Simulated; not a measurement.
# Sr6Si4N4, a composed functional: a self-consistent calculation at fixed positions

Program: an electronic-structure code (development build), plane waves with its own PAW datasets. The cell is a known structure type with other elements put in, at an estimated volume. It was generated, and needn't be a real material.

## Input

Lengths are in Å, energies in eV and positions fractional. Keys for the starting density, mixing and convergence are left out.

```yaml
crystal:
  lattice:
    - [8.915174, 0.0, 0.0]
    - [0.0, 3.832775, 0.0]
    - [-3.632085, 0.0, 8.803379]
  atoms:
    - { symbol: Sr, position: [0.3165, 0.25, 0.9442] }
    - { symbol: Sr, position: [0.6835, 0.75, 0.0558] }
    - { symbol: Sr, position: [0.5202, 0.25, 0.6701] }
    - { symbol: Sr, position: [0.4798, 0.75, 0.3299] }
    - { symbol: Sr, position: [0.1175, 0.25, 0.3522] }
    - { symbol: Sr, position: [0.8825, 0.75, 0.6478] }
    - { symbol: Si, position: [0.758, 0.25, 0.3485] }
    - { symbol: Si, position: [0.242, 0.75, 0.6515] }
    - { symbol: Si, position: [0.9155, 0.25, 0.9441] }
    - { symbol: Si, position: [0.0845, 0.75, 0.0559] }
    - { symbol: "N", position: [0.6804, 0.25, 0.5108] }
    - { symbol: "N", position: [0.3196, 0.75, 0.4892] }
    - { symbol: "N", position: [0.5733, 0.25, 0.1784] }
    - { symbol: "N", position: [0.4267, 0.75, 0.8216] }
kpoints:
  mp_grid: { grid: [3, 5, 2], shift: [0.5, 0.0, 0.5] }
magnetization:
  spin_polarized: false
scf:
  occupations: { method: cold, width: 0.0166 }
  lower_state_search: "off"
hamiltonian:
  pseudopotentials: { kind: paw }
  xc: { exchange: slater, correlation: pbe }
basis:
  ecutwfc: 420
```

## Result

- Free energy: -24266.6008 eV per cell, -1733.3286 eV per atom (its zero depends on the PAW datasets)
- Energy extrapolated to zero smearing: -24266.6005 eV per cell
- Valence electrons: 96
- k-points at the start of the run: 9
- Spin: not polarised

Electrons near each atom are the smooth valence density's integral over a sphere (radii in Å: Sr 1.40, Si 1.40, N 1.02). The spheres may overlap, only waves up to 11 Å⁻¹ are summed, and the values aren't ionic charges.

| Atom | Electrons |
|---|---|
| Sr 1 | 8.13 |
| Sr 2 | 8.13 |
| Sr 3 | 8.16 |
| Sr 4 | 8.16 |
| Sr 5 | 8.08 |
| Sr 6 | 8.08 |
| Si 7 | 3.81 |
| Si 8 | 3.81 |
| Si 9 | 3.20 |
| Si 10 | 3.20 |
| N 11 | 4.71 |
| N 12 | 4.71 |
| N 13 | 4.77 |
| N 14 | 4.77 |

Long-wave Fourier components of the smooth valence density, as its integral over the cell times exp(-iG·r), in electrons:

| h k l | d, Å | Re | Im |
|---|---|---|---|
| 0 0 1 | 8.803 | -5.44 | 0.00 |
| 1 0 0 | 8.241 | -18.1 | 0.00 |
| 1 0 -1 | 7.644 | -2.14 | 0.00 |
| 1 0 1 | 5.120 | 0.79 | 0.00 |
| 1 0 -2 | 4.698 | -12.3 | 0.00 |
| 2 0 -1 | 4.438 | 14.8 | 0.00 |
| 0 0 2 | 4.402 | 4.59 | 0.00 |
| 2 0 0 | 4.121 | 2.88 | 0.00 |
| 2 0 -2 | 3.822 | -13.0 | 0.00 |
| 0 1 1 | 3.514 | -2.99 | 0.00 |
| 0 1 -1 | 3.514 | 2.99 | 0.00 |
| 1 1 0 | 3.475 | -0.90 | 0.00 |
| 1 -1 0 | 3.475 | 0.90 | 0.00 |
| 1 1 -1 | 3.426 | -0.65 | 0.00 |

This state isn't known to be the ground state.
